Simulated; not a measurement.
# YRbS2, PBE: a self-consistent calculation at fixed positions

Program: an electronic-structure code (development build), plane waves with its own PAW datasets. The cell is strained, with displaced atoms. It was generated, and needn't be a real material.

## Input

Lengths are in Å, energies in eV and positions fractional. Keys for the starting density, mixing and convergence are left out.

```yaml
crystal:
  lattice:
    - [3.966958, -0.025189, -0.023938]
    - [-2.005293, 3.451658, 0.027245]
    - [-2.035785, 1.192134, 7.536574]
  atoms:
    - { symbol: "Y", position: [0.552005, 0.537324, 0.490659] }
    - { symbol: Rb, position: [0.070314, 0.04388, 0.995873] }
    - { symbol: S, position: [0.268595, 0.782489, 0.700045] }
    - { symbol: S, position: [0.7259, 0.181056, 0.288606] }
kpoints:
  mp_grid: { grid: [5, 5, 3], shift: [0.5, 0.0, 0.5] }
magnetization:
  spin_polarized: false
scf:
  occupations: { method: fermi_dirac }
  lower_state_search: "off"
hamiltonian:
  pseudopotentials: { kind: paw }
  xc: pbe
basis:
  ecutwfc: 420
```

## Result

- Free energy: -8927.2301 eV per cell, -2231.8075 eV per atom (its zero depends on the PAW datasets)
- Energy extrapolated to zero smearing: -8927.2301 eV per cell
- Valence electrons: 32
- k-points at the start of the run: 38
- Spin: not polarised

Electrons near each atom are the smooth valence density's integral over a sphere (radii in Å: Y 1.40, Rb 1.40, S 1.32). The spheres may overlap, only waves up to 11 Å⁻¹ are summed, and the values aren't ionic charges.

| Atom | Electrons |
|---|---|
| Y 1 | 8.88 |
| Rb 2 | 7.52 |
| S 3 | 5.40 |
| S 4 | 5.45 |

Long-wave Fourier components of the smooth valence density, as the integral over the cell of the density times exp(-iG·r), in electrons:

| h k l | d, Å | Re | Im |
|---|---|---|---|
| 0 0 1 | 7.519 | -4.68 | -0.44 |
| 0 0 2 | 3.759 | 5.46 | 0.58 |
| 1 -1 -1 | 3.423 | -0.50 | -0.12 |
| 0 1 0 | 3.395 | 0.99 | 0.31 |
| 1 0 0 | 3.376 | -2.10 | -0.15 |
| 0 1 1 | 3.297 | 4.01 | -3.15 |
| 1 -1 0 | 3.290 | 4.22 | -0.70 |
| 1 0 -1 | 3.276 | 3.78 | -4.19 |
| 1 -1 -2 | 2.966 | 14.0 | -2.80 |
| 0 1 -1 | 2.925 | 12.9 | -2.30 |
| 1 0 1 | 2.915 | 13.7 | -2.67 |
| 0 1 2 | 2.746 | -0.02 | -0.02 |
| 1 0 -2 | 2.732 | 1.85 | 0.16 |
| 1 -1 1 | 2.724 | 0.96 | -0.47 |

This state isn't known to be the ground state.
